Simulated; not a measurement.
# KZnO6N3, PBE: a self-consistent calculation at fixed positions

Program: an electronic-structure code (development build), plane waves with its own PAW datasets. The cell is a known structure type with other elements put in, then strained and with its atoms displaced. It was generated, and needn't be a real material.

## Input

Lengths are in Å, energies in eV and positions fractional. Keys for the starting density, mixing and convergence are left out.

```yaml
crystal:
  lattice:
    - [3.638548, 2.145441, 2.887279]
    - [-3.634844, 2.147419, 2.881236]
    - [0.003565, -4.098259, 2.744155]
  atoms:
    - { symbol: K, position: [0.640012, 0.65131, 0.639558] }
    - { symbol: Zn, position: [0.108951, 0.110819, 0.121271] }
    - { symbol: O, position: [0.930133, 0.159855, 0.661923] }
    - { symbol: O, position: [0.707676, 0.90792, 0.161959] }
    - { symbol: O, position: [0.182583, 0.672342, 0.938012] }
    - { symbol: "N", position: [0.127266, 0.157838, 0.59861] }
    - { symbol: "N", position: [0.570856, 0.123795, 0.173367] }
    - { symbol: "N", position: [0.163918, 0.570513, 0.134272] }
    - { symbol: O, position: [0.320627, 0.183254, 0.701106] }
    - { symbol: O, position: [0.692853, 0.324008, 0.177215] }
    - { symbol: O, position: [0.151973, 0.670179, 0.331687] }
kpoints:
  mp_grid: { grid: [4, 4, 4], shift: [0.0, 0.5, 0.0] }
magnetization:
  spin_polarized: false
scf:
  occupations: { method: fermi_dirac }
  lower_state_search: "off"
hamiltonian:
  pseudopotentials: { kind: paw }
  xc: pbe
basis:
  ecutwfc: 420
```

## Result

- Free energy: -9400.1420 eV per cell, -854.5584 eV per atom (its zero depends on the PAW datasets)
- Energy extrapolated to zero smearing: -9400.1376 eV per cell
- Valence electrons: 72
- k-points at the start of the run: 32
- Spin: not polarised

Electrons near each atom are the smooth valence density's integral over a sphere (radii in Å: K 1.40, Zn 1.40, O 0.95, N 1.02). The spheres may overlap, only waves up to 11 Å⁻¹ are summed, and the values aren't ionic charges.

| Atom | Electrons |
|---|---|
| K 1 | 7.83 |
| Zn 2 | 11.08 |
| O 3 | 6.46 |
| O 4 | 5.86 |
| O 5 | 6.31 |
| N 6 | 7.58 |
| N 7 | 6.07 |
| N 8 | 7.37 |
| O 9 | 6.35 |
| O 10 | 6.08 |
| O 11 | 6.41 |

Long-wave Fourier components of the smooth valence density, as its integral over the cell times exp(-iG·r), in electrons:

| h k l | d, Å | Re | Im |
|---|---|---|---|
| 1 0 0 | 5.113 | 9.34 | -7.62 |
| 0 1 0 | 5.107 | 7.39 | -7.41 |
| 0 0 1 | 4.926 | 7.35 | -8.56 |
| 1 -1 0 | 3.637 | 4.65 | 3.98 |
| 0 1 -1 | 3.612 | 2.03 | 2.30 |
| 1 0 -1 | 3.610 | 0.94 | -1.54 |
| 1 1 0 | 3.591 | 3.21 | -2.90 |
| 1 0 1 | 3.488 | 4.17 | -5.95 |
| 0 1 1 | 3.483 | 3.81 | -2.72 |
| 1 1 -1 | 2.973 | -7.58 | 10.5 |
| 1 -1 1 | 2.928 | -6.70 | 10.8 |
| 1 -1 -1 | 2.924 | -5.51 | -10.5 |
| 1 1 1 | 2.835 | 12.6 | 2.59 |
| 2 0 0 | 2.557 | -9.06 | -23.9 |

This state isn't known to be the ground state.
